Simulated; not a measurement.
# ScRh3, PBE: a self-consistent calculation at fixed positions

Program: an electronic-structure code (development build), plane waves with its own PAW datasets. The cell is strained, with displaced atoms. It was generated, and needn't be a real material.

## Input

Lengths are in Å, energies in eV and positions fractional. Keys for the starting density, mixing and convergence are left out.

```yaml
crystal:
  lattice:
    - [3.934119, 0.00495, 0.000732]
    - [0.00495, 3.896738, -0.040841]
    - [0.000732, -0.040841, 3.818807]
  atoms:
    - { symbol: Sc, position: [0.047513, 0.884117, 0.063848] }
    - { symbol: Rh, position: [0.036726, 0.520189, 0.568393] }
    - { symbol: Rh, position: [0.482868, 0.011445, 0.493539] }
    - { symbol: Rh, position: [0.456214, 0.460796, 0.934577] }
kpoints:
  mp_grid: { grid: [5, 5, 5], shift: [0.5, 0.5, 0.0] }
magnetization:
  spin_polarized: false
scf:
  occupations: { method: fermi_dirac }
  lower_state_search: "off"
hamiltonian:
  pseudopotentials: { kind: paw }
  xc: pbe
basis:
  ecutwfc: 420
```

## Result

- Free energy: -21343.7375 eV per cell, -5335.9344 eV per atom (its zero depends on the PAW datasets)
- Energy extrapolated to zero smearing: -21343.6809 eV per cell
- Valence electrons: 62
- k-points at the start of the run: 63
- Spin: not polarised

Electrons near each atom are the smooth valence density's integral over a sphere (radii in Å: Sc 1.40, Rh 1.40). The spheres may overlap, only waves up to 11 Å⁻¹ are summed, and the values aren't ionic charges.

| Atom | Electrons |
|---|---|
| Sc 1 | 10.41 |
| Rh 2 | 16.84 |
| Rh 3 | 16.53 |
| Rh 4 | 16.82 |

Long-wave Fourier components of the smooth valence density, as the integral over the cell of the density times exp(-iG·r), in electrons:

| h k l | d, Å | Re | Im |
|---|---|---|---|
| 1 0 0 | 3.934 | -5.21 | -10.2 |
| 0 1 0 | 3.896 | -6.53 | 2.81 |
| 0 0 1 | 3.818 | -5.54 | 6.80 |
| 1 1 0 | 2.772 | -5.26 | 10.6 |
| 1 -1 0 | 2.765 | -6.73 | -5.58 |
| 0 1 -1 | 2.756 | -7.66 | 11.1 |
| 1 0 1 | 2.740 | -1.21 | -2.53 |
| 1 0 -1 | 2.739 | -3.76 | 0.62 |
| 0 1 1 | 2.699 | -3.72 | -8.91 |
| 1 1 -1 | 2.259 | 26.9 | 4.95 |
| 1 -1 1 | 2.256 | 22.3 | -3.61 |
| 1 1 1 | 2.228 | 22.5 | 1.46 |
| 1 -1 -1 | 2.223 | 26.0 | -2.04 |
| 2 0 0 | 1.967 | 21.0 | -0.38 |

This state isn't known to be the ground state.
